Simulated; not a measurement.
# MgCN2, Hartree-Fock: a self-consistent calculation at fixed positions

Program: an electronic-structure code (development build), plane waves with its own PAW datasets. The cell is a known structure type with other elements put in, then strained and with its atoms displaced. It was generated, and needn't be a real material.

## Input

Lengths are in Å, energies in eV and positions fractional. Keys for the starting density, mixing and convergence are left out.

```yaml
crystal:
  lattice:
    - [3.474858, -0.085113, 0.021607]
    - [-1.811139, 3.034505, -0.080861]
    - [-1.73123, 0.924676, 4.955129]
  atoms:
    - { symbol: Mg, position: [0.005795, 0.976808, 0.999475] }
    - { symbol: C, position: [0.499115, 0.529888, 0.499035] }
    - { symbol: "N", position: [0.597395, 0.455469, 0.759065] }
    - { symbol: "N", position: [0.443692, 0.594956, 0.235892] }
kpoints:
  mp_grid: { grid: [4, 4, 2], shift: [0, 0, 0] }
magnetization:
  spin_polarized: false
scf:
  occupations: { method: fermi_dirac }
hamiltonian:
  pseudopotentials: { kind: paw }
  xc: hf
basis:
  ecutwfc: 420
```

## Result

The hybrid ran on the mesh above. Its free energy and density were then corrected to a 6×6×4 mesh, by adding the change that a PBE run showed between the two meshes.

- Free energy: -2915.6286 eV per cell, -728.9072 eV per atom (its zero depends on the PAW datasets)
- Valence electrons: 24
- k-points at the start of the run: 20
- Spin: not polarised

Electrons near each atom are the smooth valence density's integral over a sphere (radii in Å: Mg 1.40, C 1.06, N 1.02). The spheres may overlap, only waves up to 11 Å⁻¹ are summed, and the values aren't ionic charges.

| Atom | Electrons |
|---|---|
| Mg 1 | 8.93 |
| C 2 | 4.59 |
| N 3 | 5.29 |
| N 4 | 5.24 |

Long-wave Fourier components of the smooth valence density, as the integral over the cell of the density times exp(-iG·r), in electrons:

| h k l | d, Å | Re | Im |
|---|---|---|---|
| 0 0 1 | 4.985 | 6.07 | 0.01 |
| 1 -1 -1 | 2.985 | -0.27 | -1.75 |
| 0 1 0 | 2.955 | -1.21 | 2.41 |
| 1 0 0 | 2.877 | -0.91 | 0.53 |
| 1 -1 0 | 2.871 | 12.8 | -0.80 |
| 1 0 -1 | 2.749 | 11.1 | -0.65 |
| 0 1 1 | 2.731 | 10.7 | 0.37 |
| 0 0 2 | 2.493 | 2.08 | -0.15 |
| 0 1 -1 | 2.388 | 5.10 | 1.14 |
| 1 -1 -2 | 2.334 | 3.72 | -0.97 |
| 1 0 1 | 2.296 | 4.89 | 0.09 |
| 1 -1 1 | 2.178 | 8.87 | -1.11 |
| 1 0 -2 | 2.111 | 9.10 | -0.94 |
| 0 1 2 | 2.067 | 8.94 | 0.56 |

This state isn't known to be the ground state.
